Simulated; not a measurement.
# O7Zn4Sr4, BLYP: a self-consistent calculation at fixed positions

Program: an electronic-structure code (development build), plane waves with its own PAW datasets. The cell is a crystal's, with a point defect. It was generated, and needn't be a real material.

## Input

Lengths are in Å, energies in eV and positions fractional. Keys for the starting density, mixing and convergence are left out.

```yaml
crystal:
  lattice:
    - [3.323342, 0.00352, 0.00225]
    - [0.006137, 5.85032, 0.003871]
    - [0.007636, 0.007536, 11.310572]
  atoms:
    - { symbol: O, position: [0.24911, 0.220424, 0.455417] }
    - { symbol: O, position: [0.730685, 0.252131, 0.956067] }
    - { symbol: O, position: [0.731401, 0.751185, 0.542028] }
    - { symbol: O, position: [0.242766, 0.754427, 0.045074] }
    - { symbol: Zn, position: [0.224239, 0.807096, 0.633711] }
    - { symbol: Zn, position: [0.76051, 0.701531, 0.122846] }
    - { symbol: Zn, position: [0.787074, 0.210926, 0.374283] }
    - { symbol: Zn, position: [0.23156, 0.296018, 0.870109] }
    - { symbol: O, position: [0.233453, 0.046914, 0.745405] }
    - { symbol: O, position: [0.770702, 0.439524, 0.251589] }
    - { symbol: O, position: [0.770854, 0.955859, 0.254504] }
    - { symbol: Sr, position: [0.23543, 0.181606, 0.131647] }
    - { symbol: Sr, position: [0.766759, 0.324369, 0.620921] }
    - { symbol: Sr, position: [0.76522, 0.801001, 0.863032] }
    - { symbol: Sr, position: [0.254854, 0.689037, 0.36043] }
kpoints:
  mp_grid: { grid: [5, 3, 2], shift: [0.5, 0.0, 0.5] }
magnetization:
  spin_polarized: false
scf:
  occupations: { method: gaussian, width: 0.0666 }
  lower_state_search: "off"
hamiltonian:
  pseudopotentials: { kind: paw }
  xc: blyp
basis:
  ecutwfc: 420
```

## Result

- Free energy: -31537.1794 eV per cell, -2102.4786 eV per atom (its zero depends on the PAW datasets)
- Energy extrapolated to zero smearing: -31537.1794 eV per cell
- Valence electrons: 130
- k-points at the start of the run: 15
- Spin: not polarised

Electrons near each atom are the smooth valence density's integral over a sphere (radii in Å: O 0.95, Zn 1.40, Sr 1.40). The spheres may overlap, only waves up to 11 Å⁻¹ are summed, and the values aren't ionic charges.

| Atom | Electrons |
|---|---|
| O 1 | 5.72 |
| O 2 | 5.67 |
| O 3 | 5.65 |
| O 4 | 5.70 |
| Zn 5 | 11.82 |
| Zn 6 | 11.87 |
| Zn 7 | 12.26 |
| Zn 8 | 11.74 |
| O 9 | 5.70 |
| O 10 | 5.71 |
| O 11 | 5.71 |
| Sr 12 | 8.14 |
| Sr 13 | 8.10 |
| Sr 14 | 8.12 |
| Sr 15 | 8.15 |

Long-wave Fourier components of the smooth valence density, as the integral over the cell of the density times exp(-iG·r), in electrons:

| h k l | d, Å | Re | Im |
|---|---|---|---|
| 0 0 1 | 11.311 | -0.39 | -5.80 |
| 0 1 0 | 5.850 | 6.05 | -1.93 |
| 0 0 2 | 5.655 | -2.31 | 0.12 |
| 0 1 1 | 5.199 | -1.52 | 6.00 |
| 0 1 -1 | 5.194 | -2.45 | -3.78 |
| 0 1 2 | 4.069 | 20.0 | -0.55 |
| 0 1 -2 | 4.063 | -29.3 | 1.06 |
| 0 0 3 | 3.770 | 0.92 | 3.90 |
| 1 0 0 | 3.323 | 7.31 | 4.44 |
| 1 0 1 | 3.190 | 18.4 | -1.18 |
| 1 0 -1 | 3.187 | -19.9 | 0.11 |
| 0 1 3 | 3.171 | 2.10 | -3.79 |
| 0 1 -3 | 3.167 | 1.20 | 7.49 |
| 0 2 0 | 2.925 | -46.4 | 2.84 |

This state isn't known to be the ground state.
